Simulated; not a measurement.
# Pb2N2O8, r2SCAN: a self-consistent calculation at fixed positions

Program: an electronic-structure code (development build), plane waves with its own PAW datasets. The cell is a slab in vacuum. It was generated, and needn't be a real material.

## Input

Lengths are in Å, energies in eV and positions fractional. Keys for the starting density, mixing and convergence are left out.

```yaml
crystal:
  lattice:
    - [5.12644, 0.0, 0.0]
    - [2.08485, -6.219228, 0.0]
    - [0.0, 0.0, 20.57680524]
  atoms:
    - { symbol: Pb, position: [0.850857, 0.783905, 0.41308648] }
    - { symbol: Pb, position: [0.931469, 0.582859, 0.58691352] }
    - { symbol: "N", position: [0.227615, 0.994661, 0.53373035] }
    - { symbol: "N", position: [0.531432, 0.39198, 0.47435874] }
    - { symbol: O, position: [0.005901, 0.204647, 0.57094737] }
    - { symbol: O, position: [0.68939, 0.573436, 0.482617] }
    - { symbol: O, position: [0.360923, 0.029091, 0.46334724] }
    - { symbol: O, position: [0.281818, 0.485494, 0.42417693] }
    - { symbol: O, position: [0.793023, 0.15846, 0.42852183] }
    - { symbol: O, position: [0.128259, 0.808879, 0.51410722] }
    - { symbol: O, position: [0.4301, 0.331278, 0.54484636] }
    - { symbol: O, position: [0.485352, 0.899497, 0.58161227] }
kpoints:
  mp_grid: { grid: [4, 3, 1], shift: [0.5, 0.5, 0.0] }
magnetization:
  spin_polarized: false
scf:
  occupations: { method: fermi_dirac }
  lower_state_search: "off"
hamiltonian:
  pseudopotentials: { kind: paw }
  xc: r2scan
efield:
  axis: 3
  dipole_correction: true
  amplitude: -0.184
basis:
  ecutwfc: 500
```

## Result

- Free energy: -29131.0707 eV per cell, -2427.5892 eV per atom (its zero depends on the PAW datasets)
- Energy extrapolated to zero smearing: -29130.8923 eV per cell
- Valence electrons: 86
- k-points at the start of the run: 6
- Spin: not polarised

Electrons near each atom are the smooth valence density's integral over a sphere (radii in Å: Pb 1.40, N 1.02, O 0.95). The spheres may overlap, only waves up to 11 Å⁻¹ are summed, and the values aren't ionic charges.

| Atom | Electrons |
|---|---|
| Pb 1 | 11.74 |
| Pb 2 | 11.71 |
| N 3 | 4.71 |
| N 4 | 4.47 |
| O 5 | 5.39 |
| O 6 | 5.51 |
| O 7 | 5.34 |
| O 8 | 5.44 |
| O 9 | 5.27 |
| O 10 | 5.57 |
| O 11 | 5.36 |
| O 12 | 5.43 |

Long-wave Fourier components of the smooth valence density, as its integral over the cell times exp(-iG·r), in electrons:

| h k l | d, Å | Re | Im |
|---|---|---|---|
| 0 0 1 | 20.577 | -77.9 | 0.64 |
| 0 0 2 | 10.288 | 56.5 | -0.99 |
| 0 0 3 | 6.859 | -28.5 | 0.92 |
| 0 1 0 | 6.219 | -3.16 | 8.69 |
| 0 1 1 | 5.953 | 4.17 | -8.94 |
| 0 1 -1 | 5.953 | 0.90 | -5.07 |
| 0 1 2 | 5.322 | -3.65 | 5.62 |
| 0 1 -2 | 5.322 | 1.77 | -0.04 |
| 0 0 4 | 5.144 | 2.39 | -0.44 |
| 1 0 0 | 4.861 | 6.06 | 3.54 |
| 1 0 1 | 4.730 | -0.44 | -0.12 |
| 1 0 -1 | 4.730 | -7.91 | -4.00 |
| 0 1 3 | 4.607 | 2.07 | -0.33 |
| 0 1 -3 | 4.607 | -3.75 | 4.10 |

This state isn't known to be the ground state.
